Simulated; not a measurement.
# Cd2Ru3La, r2SCAN: a self-consistent calculation at fixed positions

Program: an electronic-structure code (development build), plane waves with its own PAW datasets. The cell is a known structure type with other elements put in, at an estimated volume. It was generated, and needn't be a real material.

## Input

Lengths are in Å, energies in eV and positions fractional. Keys for the starting density, mixing and convergence are left out.

```yaml
crystal:
  lattice:
    - [3.177168, 5.503014, 0.0]
    - [-3.177168, 5.503014, 0.0]
    - [0.0, 0.0, 3.407874]
  atoms:
    - { symbol: Cd, position: [0.3333, 0.3334, 0.0] }
    - { symbol: Cd, position: [0.6666, 0.6667, 0.0] }
    - { symbol: Ru, position: [0.5, 0.5, 0.5] }
    - { symbol: Ru, position: [0.5, 0.0, 0.5] }
    - { symbol: Ru, position: [0.0, 0.5, 0.5] }
    - { symbol: La, position: [0.0, 0.0, 0.0] }
kpoints:
  mp_grid: { grid: [3, 3, 5], shift: [0.0, 0.0, 0.5] }
magnetization:
  spin_polarized: false
scf:
  occupations: { method: fermi_dirac }
  lower_state_search: "off"
hamiltonian:
  pseudopotentials: { kind: paw }
  xc: r2scan
basis:
  ecutwfc: 500
```

## Result

- Free energy: -40467.7913 eV per cell, -6744.6319 eV per atom (its zero depends on the PAW datasets)
- Energy extrapolated to zero smearing: -40467.6747 eV per cell
- Valence electrons: 99
- k-points at the start of the run: 12
- Spin: not polarised

Electrons near each atom are the smooth valence density's integral over a sphere (radii in Å: Cd 1.40, Ru 1.40, La 1.40). The spheres may overlap, only waves up to 11 Å⁻¹ are summed, and the values aren't ionic charges.

| Atom | Electrons |
|---|---|
| Cd 1 | 19.46 |
| Cd 2 | 19.46 |
| Ru 3 | 15.18 |
| Ru 4 | 15.18 |
| Ru 5 | 15.18 |
| La 6 | 8.09 |

Long-wave Fourier components of the smooth valence density, as its integral over the cell times exp(-iG·r), in electrons:

| h k l | d, Å | Re | Im |
|---|---|---|---|
| 0 1 0 | 5.503 | -23.5 | 0.01 |
| 1 0 0 | 5.503 | -23.5 | -0.01 |
| 1 1 0 | 5.503 | -23.5 | 0.00 |
| 0 0 1 | 3.408 | 1.57 | 0.00 |
| 1 -1 0 | 3.177 | 21.9 | 0.02 |
| 1 2 0 | 3.177 | 21.9 | -0.01 |
| 2 1 0 | 3.177 | 21.9 | 0.01 |
| 0 1 1 | 2.897 | -0.08 | 0.00 |
| 0 1 -1 | 2.897 | -0.08 | 0.00 |
| 1 0 1 | 2.897 | -0.08 | 0.00 |
| 1 0 -1 | 2.897 | -0.08 | 0.00 |
| 1 1 1 | 2.897 | -0.07 | 0.00 |
| 1 1 -1 | 2.897 | -0.07 | 0.00 |
| 0 2 0 | 2.752 | 17.3 | 0.01 |

This state isn't known to be the ground state.
